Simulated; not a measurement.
# Fe7I14, r2SCAN: a self-consistent calculation at fixed positions

Program: an electronic-structure code (development build), plane waves with its own PAW datasets. The cell is a slab in vacuum. It was generated, and needn't be a real material.

## Input

Lengths are in Å, energies in eV and positions fractional. Keys for the starting density, mixing and convergence are left out.

```yaml
crystal:
  lattice:
    - [7.299503, 0.0, 0.0]
    - [-0.066149, -6.873737, 0.0]
    - [0.0, 0.0, 30.05007911]
  atoms:
    - { symbol: Fe, position: [0.230019, 0.005928, 0.2909923] }
    - { symbol: Fe, position: [0.749292, 0.006152, 0.36026921] }
    - { symbol: Fe, position: [0.226436, 0.0108, 0.42731551] }
    - { symbol: Fe, position: [0.747886, 0.996711, 0.50097584] }
    - { symbol: Fe, position: [0.266649, 0.979802, 0.57103361] }
    - { symbol: Fe, position: [0.776903, 0.996688, 0.63809914] }
    - { symbol: Fe, position: [0.249359, 0.008458, 0.71713885] }
    - { symbol: I, position: [0.605827, 0.2571, 0.29276997] }
    - { symbol: I, position: [0.115741, 0.258077, 0.36027883] }
    - { symbol: I, position: [0.570367, 0.251901, 0.42934239] }
    - { symbol: I, position: [0.099554, 0.250069, 0.50463175] }
    - { symbol: I, position: [0.595119, 0.241621, 0.57102924] }
    - { symbol: I, position: [0.123398, 0.218083, 0.6436158] }
    - { symbol: I, position: [0.622737, 0.244074, 0.7083484] }
    - { symbol: I, position: [0.923476, 0.761091, 0.28286115] }
    - { symbol: I, position: [0.44393, 0.731914, 0.3575087] }
    - { symbol: I, position: [0.90206, 0.753886, 0.42979096] }
    - { symbol: I, position: [0.405873, 0.740517, 0.50313389] }
    - { symbol: I, position: [0.917273, 0.745454, 0.57187479] }
    - { symbol: I, position: [0.431096, 0.760543, 0.64123652] }
    - { symbol: I, position: [0.925666, 0.752732, 0.70958657] }
kpoints:
  mp_grid: { grid: [3, 3, 1], shift: [0.5, 0.0, 0.0] }
magnetization:
  spin_polarized: false
scf:
  occupations: { method: fermi_dirac }
  lower_state_search: "off"
hamiltonian:
  pseudopotentials: { kind: paw }
  xc: r2scan
efield:
  axis: 3
  dipole_correction: true
basis:
  ecutwfc: 500
```

## Result

- Free energy: -136780.0730 eV per cell, -6513.3368 eV per atom (its zero depends on the PAW datasets)
- Energy extrapolated to zero smearing: -136779.9907 eV per cell
- Valence electrons: 350
- k-points at the start of the run: 5
- Spin: not polarised

Electrons near each atom are the smooth valence density's integral over a sphere (radii in Å: Fe 1.40, I 1.40). The spheres may overlap, only waves up to 11 Å⁻¹ are summed, and the values aren't ionic charges.

| Atom | Electrons |
|---|---|
| Fe 1 | 14.81 |
| Fe 2 | 14.88 |
| Fe 3 | 14.88 |
| Fe 4 | 14.86 |
| Fe 5 | 14.98 |
| Fe 6 | 14.96 |
| Fe 7 | 14.80 |
| I 8 | 15.03 |
| I 9 | 15.03 |
| I 10 | 15.01 |
| I 11 | 15.01 |
| I 12 | 15.02 |
| I 13 | 15.03 |
| I 14 | 15.02 |
| I 15 | 15.03 |
| I 16 | 14.99 |
| I 17 | 15.03 |
| I 18 | 15.02 |
| I 19 | 15.03 |
| I 20 | 15.01 |
| I 21 | 15.03 |

Long-wave Fourier components of the smooth valence density, as its integral over the cell times exp(-iG·r), in electrons:

| h k l | d, Å | Re | Im |
|---|---|---|---|
| 0 0 1 | 30.050 | -226 | 1.08 |
| 0 0 2 | 15.025 | 4.24 | -1.63 |
| 0 0 3 | 10.017 | 78.3 | 2.09 |
| 0 0 4 | 7.513 | -7.23 | -3.21 |
| 1 0 0 | 7.299 | 2.04 | 1.45 |
| 1 0 1 | 7.093 | 2.85 | 1.36 |
| 1 0 -1 | 7.093 | 1.29 | -0.31 |
| 0 1 0 | 6.874 | 105 | -0.22 |
| 0 1 1 | 6.701 | -69.0 | 5.81 |
| 0 1 -1 | 6.701 | -66.0 | -5.17 |
| 1 0 2 | 6.565 | -5.02 | -5.34 |
| 1 0 -2 | 6.565 | -6.60 | -0.87 |
| 0 1 2 | 6.251 | 4.57 | -4.36 |
| 0 1 -2 | 6.251 | -5.23 | 6.27 |

This state isn't known to be the ground state.
